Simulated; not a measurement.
# HfAg2Sn2, PBEsol with spin-orbit coupling: a self-consistent calculation at fixed positions

Program: an electronic-structure code (development build), plane waves with its own PAW datasets. The cell is a known structure type with other elements put in, at an estimated volume, with no exact symmetry. It was generated, and needn't be a real material.

## Input

Lengths are in Å, energies in eV and positions fractional. Keys for the starting density, mixing and convergence are left out.

```yaml
crystal:
  lattice:
    - [0.02564993, 4.46056462, 0.02498983]
    - [4.84241481, 0.02564993, 0.11966733]
    - [2.29284594, 2.21362391, -4.99110581]
  atoms:
    - { symbol: Hf, position: [0.9845, 0.983123, 0.008818] }
    - { symbol: Ag, position: [0.76958, 0.251399, 0.501896] }
    - { symbol: Ag, position: [0.257807, 0.764411, 0.491811] }
    - { symbol: Sn, position: [0.391768, 0.367381, 0.236567] }
    - { symbol: Sn, position: [0.617333, 0.610676, 0.758097] }
kpoints:
  mp_grid: { grid: [5, 4, 4], shift: [0.5, 0.0, 0.0] }
magnetization:
  noncollinear: true
  spin_orbit: true
scf:
  occupations: { method: gaussian, width: 0.0141 }
hamiltonian:
  pseudopotentials: { kind: paw_fr }
  xc: pbesol
basis:
  ecutwfc: 420
```

## Result

- Free energy: -42566.8426 eV per cell, -8513.3685 eV per atom (its zero depends on the PAW datasets)
- Energy extrapolated to zero smearing: -42566.8425 eV per cell
- Valence electrons: 92
- k-points at the start of the run: 42
- Spin: spinor wavefunctions, with every site's spin moment under 0.01 μB

Electrons near each atom are the smooth valence density's integral over a sphere (radii in Å: Hf 1.40, Ag 1.40, Sn 1.40). The spheres may overlap, only waves up to 11 Å⁻¹ are summed, and the values aren't ionic charges.

| Atom | Electrons |
|---|---|
| Hf 1 | 23.58 |
| Ag 2 | 18.25 |
| Ag 3 | 18.25 |
| Sn 4 | 12.58 |
| Sn 5 | 12.58 |

Long-wave Fourier components of the smooth valence density, as its integral over the cell times exp(-iG·r), in electrons:

| h k l | d, Å | Re | Im |
|---|---|---|---|
| 0 0 1 | 5.058 | -9.01 | -1.84 |
| 0 1 0 | 4.456 | 6.92 | 1.12 |
| 0 1 1 | 4.277 | 5.08 | -0.26 |
| 1 0 0 | 4.098 | 5.92 | 2.34 |
| 1 0 1 | 4.065 | 4.01 | 1.17 |
| 1 1 1 | 3.296 | 8.93 | 6.84 |
| 1 -1 0 | 3.262 | 8.88 | -0.88 |
| 0 1 -1 | 2.837 | 24.6 | 3.32 |
| 1 1 0 | 2.819 | 41.5 | 0.15 |
| 1 -1 1 | 2.776 | 40.1 | -1.45 |
| 1 1 2 | 2.708 | 39.5 | -0.71 |
| 1 -1 -1 | 2.708 | 40.9 | -0.75 |
| 1 0 -1 | 2.704 | 24.5 | 2.07 |
| 0 1 2 | 2.701 | 24.6 | 0.86 |

This state isn't known to be the ground state.
